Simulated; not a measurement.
# Hg4S4Br4Cu4, r2SCAN: a self-consistent calculation at fixed positions

Program: an electronic-structure code (development build), plane waves with its own PAW datasets. The cell is a known structure type with other elements put in, then strained and with its atoms displaced. It was generated, and needn't be a real material.

## Input

Lengths are in Å, energies in eV and positions fractional. Keys for the starting density, mixing and convergence are left out.

```yaml
crystal:
  lattice:
    - [9.900626, 0.033641, 0.161612]
    - [0.030131, 9.0385, 0.075951]
    - [0.067077, 0.035196, 4.227077]
  atoms:
    - { symbol: Hg, position: [0.242759, 0.734198, 0.484247] }
    - { symbol: Hg, position: [0.749243, 0.27424, 0.48426] }
    - { symbol: S, position: [0.025527, 0.738556, 0.508575] }
    - { symbol: S, position: [0.995796, 0.25564, 0.535559] }
    - { symbol: S, position: [0.507848, 0.263943, 0.506376] }
    - { symbol: S, position: [0.498254, 0.716466, 0.541009] }
    - { symbol: Hg, position: [0.524271, 0.507228, 0.484537] }
    - { symbol: Hg, position: [0.989886, 0.500417, 0.504176] }
    - { symbol: Br, position: [0.236953, 0.038129, 0.982527] }
    - { symbol: Br, position: [0.772406, 0.963115, 0.037419] }
    - { symbol: Br, position: [0.246973, 0.466075, 0.022305] }
    - { symbol: Br, position: [0.748479, 0.526948, 0.017402] }
    - { symbol: Cu, position: [0.099502, 0.306422, 0.008395] }
    - { symbol: Cu, position: [0.935902, 0.69118, 0.978188] }
    - { symbol: Cu, position: [0.597885, 0.691976, 0.998424] }
    - { symbol: Cu, position: [0.424345, 0.316721, 0.051354] }
kpoints:
  mp_grid: { grid: [2, 2, 4], shift: [0.0, 0.0, 0.5] }
magnetization:
  spin_polarized: false
scf:
  occupations: { method: cold, width: 0.0521 }
  lower_state_search: "off"
hamiltonian:
  pseudopotentials: { kind: paw }
  xc: r2scan
basis:
  ecutwfc: 500
```

## Result

- Free energy: -96629.1937 eV per cell, -6039.3246 eV per atom (its zero depends on the PAW datasets)
- Energy extrapolated to zero smearing: -96629.1937 eV per cell
- Valence electrons: 208
- k-points at the start of the run: 8
- Spin: not polarised

Electrons near each atom are the smooth valence density's integral over a sphere (radii in Å: Hg 1.40, S 1.32, Br 1.40, Cu 1.40). The spheres may overlap, only waves up to 11 Å⁻¹ are summed, and the values aren't ionic charges.

| Atom | Electrons |
|---|---|
| Hg 1 | 18.72 |
| Hg 2 | 18.60 |
| S 3 | 5.87 |
| S 4 | 5.52 |
| S 5 | 5.65 |
| S 6 | 6.22 |
| Hg 7 | 19.43 |
| Hg 8 | 19.03 |
| Br 9 | 6.03 |
| Br 10 | 6.00 |
| Br 11 | 6.57 |
| Br 12 | 6.47 |
| Cu 13 | 18.85 |
| Cu 14 | 18.62 |
| Cu 15 | 18.89 |
| Cu 16 | 18.78 |

Long-wave Fourier components of the smooth valence density, as its integral over the cell times exp(-iG·r), in electrons:

| h k l | d, Å | Re | Im |
|---|---|---|---|
| 1 0 0 | 9.897 | 2.86 | 2.17 |
| 0 1 0 | 9.037 | -71.1 | 0.85 |
| 1 1 0 | 6.695 | 0.83 | -1.22 |
| 1 -1 0 | 6.653 | 4.45 | -6.76 |
| 2 0 0 | 4.948 | 29.2 | -11.8 |
| 0 2 0 | 4.519 | -45.9 | 0.11 |
| 2 1 0 | 4.352 | -36.9 | 7.88 |
| 2 -1 0 | 4.329 | -42.8 | 2.10 |
| 0 0 1 | 4.225 | 5.33 | -7.21 |
| 1 2 0 | 4.120 | 12.6 | 3.17 |
| 1 -2 0 | 4.101 | -15.1 | 6.05 |
| 1 0 1 | 3.932 | -1.08 | 3.47 |
| 0 1 1 | 3.852 | 3.96 | 3.07 |
| 1 0 -1 | 3.841 | 3.45 | -11.1 |

This state isn't known to be the ground state.
